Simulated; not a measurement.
# Cl2B2N2H10, a composed functional: a self-consistent calculation at fixed positions

Program: an electronic-structure code (development build), plane waves with its own PAW datasets. The cell is strained, with displaced atoms. It was generated, and needn't be a real material.

## Input

Lengths are in Å, energies in eV and positions fractional. Keys for the starting density, mixing and convergence are left out.

```yaml
crystal:
  lattice:
    - [3.347952, 2.978242, -0.011139]
    - [3.336608, -2.965405, 0.002272]
    - [0.010968, 0.018773, -8.364987]
  atoms:
    - { symbol: Cl, position: [0.653764, 0.339055, 0.153887] }
    - { symbol: Cl, position: [0.345594, 0.654268, 0.651799] }
    - { symbol: B, position: [0.854416, 0.148943, 0.977033] }
    - { symbol: B, position: [0.147681, 0.856578, 0.475037] }
    - { symbol: "N", position: [0.108449, 0.899413, 0.047377] }
    - { symbol: "N", position: [0.89717, 0.105494, 0.546547] }
    - { symbol: H, position: [0.964301, 0.311907, 0.906275] }
    - { symbol: H, position: [0.038025, 0.682063, 0.405922] }
    - { symbol: H, position: [0.688138, 0.028213, 0.908152] }
    - { symbol: H, position: [0.31124, 0.965095, 0.407716] }
    - { symbol: H, position: [0.214174, 0.794336, 0.94912] }
    - { symbol: H, position: [0.782431, 0.209856, 0.455541] }
    - { symbol: H, position: [0.011558, 0.74008, 0.120255] }
    - { symbol: H, position: [0.981978, 0.250575, 0.620244] }
    - { symbol: H, position: [0.255218, 0.985868, 0.117499] }
    - { symbol: H, position: [0.749199, 0.017725, 0.615915] }
kpoints:
  mp_grid: { grid: [4, 4, 2], shift: [0.0, 0.0, 0.5] }
magnetization:
  spin_polarized: false
scf:
  occupations: { method: gaussian, width: 0.1858 }
  lower_state_search: "off"
hamiltonian:
  pseudopotentials: { kind: paw }
  xc: { exchange: r2scan, correlation: pbe }
basis:
  ecutwfc: 500
```

## Result

- Free energy: -3418.4482 eV per cell, -213.6530 eV per atom (its zero depends on the PAW datasets)
- Energy extrapolated to zero smearing: -3418.4482 eV per cell
- Valence electrons: 40
- k-points at the start of the run: 16
- Spin: not polarised

Electrons near each atom are the smooth valence density's integral over a sphere (radii in Å: Cl 1.28, B 1.15, N 1.02, H 0.66). The spheres may overlap, only waves up to 11 Å⁻¹ are summed, and the values aren't ionic charges.

| Atom | Electrons |
|---|---|
| Cl 1 | 6.36 |
| Cl 2 | 6.35 |
| B 3 | 3.81 |
| B 4 | 3.82 |
| N 5 | 5.59 |
| N 6 | 5.68 |
| H 7 | 0.90 |
| H 8 | 0.87 |
| H 9 | 0.87 |
| H 10 | 0.92 |
| H 11 | 0.92 |
| H 12 | 0.97 |
| H 13 | 0.87 |
| H 14 | 0.98 |
| H 15 | 1.00 |
| H 16 | 1.00 |

Long-wave Fourier components of the smooth valence density, as its integral over the cell times exp(-iG·r), in electrons:

| h k l | d, Å | Re | Im |
|---|---|---|---|
| 0 0 1 | 8.365 | -0.08 | -0.08 |
| 1 0 0 | 4.450 | 5.99 | -0.12 |
| 0 1 0 | 4.433 | 6.30 | -0.25 |
| 0 0 2 | 4.183 | 9.93 | -11.5 |
| 1 0 1 | 3.937 | 2.70 | 2.05 |
| 1 0 -1 | 3.921 | -2.79 | 1.93 |
| 0 1 -1 | 3.920 | 3.02 | -1.98 |
| 0 1 1 | 3.914 | -2.71 | -2.23 |
| 1 1 0 | 3.342 | 19.3 | -0.15 |
| 1 1 1 | 3.107 | 0.00 | -0.06 |
| 1 1 -1 | 3.101 | -0.27 | -0.08 |
| 1 0 2 | 3.055 | 8.13 | 1.20 |
| 0 1 -2 | 3.045 | 8.41 | -1.18 |
| 1 0 -2 | 3.040 | 8.11 | -1.38 |

This state isn't known to be the ground state.
